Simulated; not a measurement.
# F6CdPt, PBE: a self-consistent calculation at fixed positions

Program: an electronic-structure code (development build), plane waves with its own PAW datasets. The cell matches entry 1536607 of the Crystallography Open Database, at 1.038 times its volume per atom.

## Input

Lengths are in Å, energies in eV and positions fractional. Keys for the starting density, mixing and convergence are left out.

```yaml
crystal:
  lattice:
    - [5.181675, 0.0, 0.0]
    - [-2.590838, 4.487464, 0.0]
    - [-2.590838, 1.495821, 4.934974]
  atoms:
    - { symbol: F, position: [0.248, 0.085, 0.787] }
    - { symbol: F, position: [0.915, 0.376, 0.787] }
    - { symbol: F, position: [0.624, 0.752, 0.787] }
    - { symbol: F, position: [0.752, 0.915, 0.213] }
    - { symbol: F, position: [0.085, 0.624, 0.213] }
    - { symbol: F, position: [0.376, 0.248, 0.213] }
    - { symbol: Cd, position: [0.5, 0.5, 0.5] }
    - { symbol: Pt, position: [0.0, 0.0, 0.0] }
kpoints:
  mp_grid: { grid: [4, 4, 4], shift: [0.0, 0.0, 0.5] }
magnetization:
  spin_polarized: false
scf:
  occupations: { method: fermi_dirac }
  lower_state_search: "off"
hamiltonian:
  pseudopotentials: { kind: paw }
  xc: pbe
basis:
  ecutwfc: 420
```

## Result

- Free energy: -25624.3766 eV per cell, -3203.0471 eV per atom (its zero depends on the PAW datasets)
- Energy extrapolated to zero smearing: -25624.3766 eV per cell
- Valence electrons: 80
- k-points at the start of the run: 12
- Spin: not polarised

Electrons near each atom are the smooth valence density's integral over a sphere (radii in Å: F 0.96, Cd 1.40, Pt 1.40). The spheres may overlap, only waves up to 11 Å⁻¹ are summed, and the values aren't ionic charges.

| Atom | Electrons |
|---|---|
| F 1 | 6.72 |
| F 2 | 6.72 |
| F 3 | 6.72 |
| F 4 | 6.72 |
| F 5 | 6.72 |
| F 6 | 6.72 |
| Cd 7 | 18.55 |
| Pt 8 | 17.67 |

Long-wave Fourier components of the smooth valence density, as its integral over the cell times exp(-iG·r), in electrons:

| h k l | d, Å | Re | Im |
|---|---|---|---|
| 0 0 1 | 4.935 | 6.51 | 0.00 |
| 1 0 0 | 4.295 | -0.53 | 0.00 |
| 0 1 0 | 4.295 | -0.53 | 0.00 |
| 1 -1 -1 | 4.295 | -0.53 | 0.00 |
| 1 0 -1 | 3.837 | 30.7 | 0.00 |
| 1 -1 0 | 3.837 | 30.7 | 0.00 |
| 0 1 1 | 3.837 | 30.7 | 0.00 |
| 1 0 1 | 2.855 | 21.3 | 0.00 |
| 0 1 -1 | 2.855 | 21.3 | 0.00 |
| 1 -1 -2 | 2.855 | 21.3 | 0.00 |
| 1 1 0 | 2.591 | 6.76 | 0.00 |
| 1 -2 -1 | 2.591 | 6.76 | 0.00 |
| 2 -1 -1 | 2.591 | 6.76 | 0.00 |
| 1 0 -2 | 2.471 | -3.52 | 0.00 |

This state isn't known to be the ground state.
